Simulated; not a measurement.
# S6PdTa2, r2SCAN with spin-orbit coupling: a self-consistent calculation at fixed positions

Program: an electronic-structure code (development build), plane waves with its own PAW datasets. The cell is strained, with displaced atoms. It was generated, and needn't be a real material.

## Input

Lengths are in Å, energies in eV and positions fractional. Keys for the starting density, mixing and convergence are left out.

```yaml
crystal:
  lattice:
    - [0.040998, 3.261812, -0.016057]
    - [5.835371, -1.55706, 0.062146]
    - [-1.624595, 1.6553, -9.08957]
  atoms:
    - { symbol: S, position: [0.99713, 0.796172, 0.764128] }
    - { symbol: S, position: [0.040208, 0.225101, 0.229805] }
    - { symbol: Pd, position: [0.004856, 0.001457, 0.998538] }
    - { symbol: S, position: [0.769505, 0.661753, 0.107929] }
    - { symbol: S, position: [0.296643, 0.298513, 0.877334] }
    - { symbol: Ta, position: [0.319051, 0.923803, 0.292561] }
    - { symbol: Ta, position: [0.672749, 0.087273, 0.688664] }
    - { symbol: S, position: [0.359166, 0.210907, 0.524679] }
    - { symbol: S, position: [0.661627, 0.782014, 0.466899] }
kpoints:
  mp_grid: { grid: [6, 3, 2], shift: [0.0, 0.0, 0.5] }
magnetization:
  noncollinear: true
  spin_orbit: true
scf:
  occupations: { method: fermi_dirac }
hamiltonian:
  pseudopotentials: { kind: paw_fr }
  xc: r2scan
basis:
  ecutwfc: 500
```

## Result

- Free energy: -32259.8529 eV per cell, -3584.4281 eV per atom (its zero depends on the PAW datasets)
- Energy extrapolated to zero smearing: -32259.8413 eV per cell
- Valence electrons: 80
- k-points at the start of the run: 18
- Spin: spinor wavefunctions, with every site's spin moment under 0.01 μB

Electrons near each atom are the smooth valence density's integral over a sphere (radii in Å: S 1.32, Pd 1.40, Ta 1.40). The spheres may overlap, only waves up to 11 Å⁻¹ are summed, and the values aren't ionic charges.

| Atom | Electrons |
|---|---|
| S 1 | 5.46 |
| S 2 | 5.45 |
| Pd 3 | 17.63 |
| S 4 | 5.32 |
| S 5 | 5.54 |
| Ta 6 | 11.12 |
| Ta 7 | 11.38 |
| S 8 | 5.60 |
| S 9 | 5.49 |

Long-wave Fourier components of the smooth valence density, as its integral over the cell times exp(-iG·r), in electrons:

| h k l | d, Å | Re | Im |
|---|---|---|---|
| 0 0 1 | 9.066 | 8.05 | -0.18 |
| 0 1 0 | 5.751 | 34.1 | -1.32 |
| 0 1 -1 | 5.329 | -2.38 | -0.33 |
| 0 0 2 | 4.533 | 0.76 | -1.26 |
| 0 1 1 | 4.490 | 12.2 | 0.88 |
| 0 1 -2 | 3.937 | 4.20 | 0.32 |
| 0 1 2 | 3.274 | -0.10 | 0.03 |
| 1 0 0 | 3.135 | 7.65 | -0.89 |
| 1 -1 1 | 3.102 | 13.3 | -1.36 |
| 1 0 1 | 3.091 | 9.58 | -1.80 |
| 1 -1 0 | 3.040 | 11.1 | -2.99 |
| 0 0 3 | 3.022 | 13.2 | 1.36 |
| 0 1 -3 | 2.909 | 12.6 | -2.16 |
| 0 2 -1 | 2.902 | 4.71 | 1.05 |

This state isn't known to be the ground state.
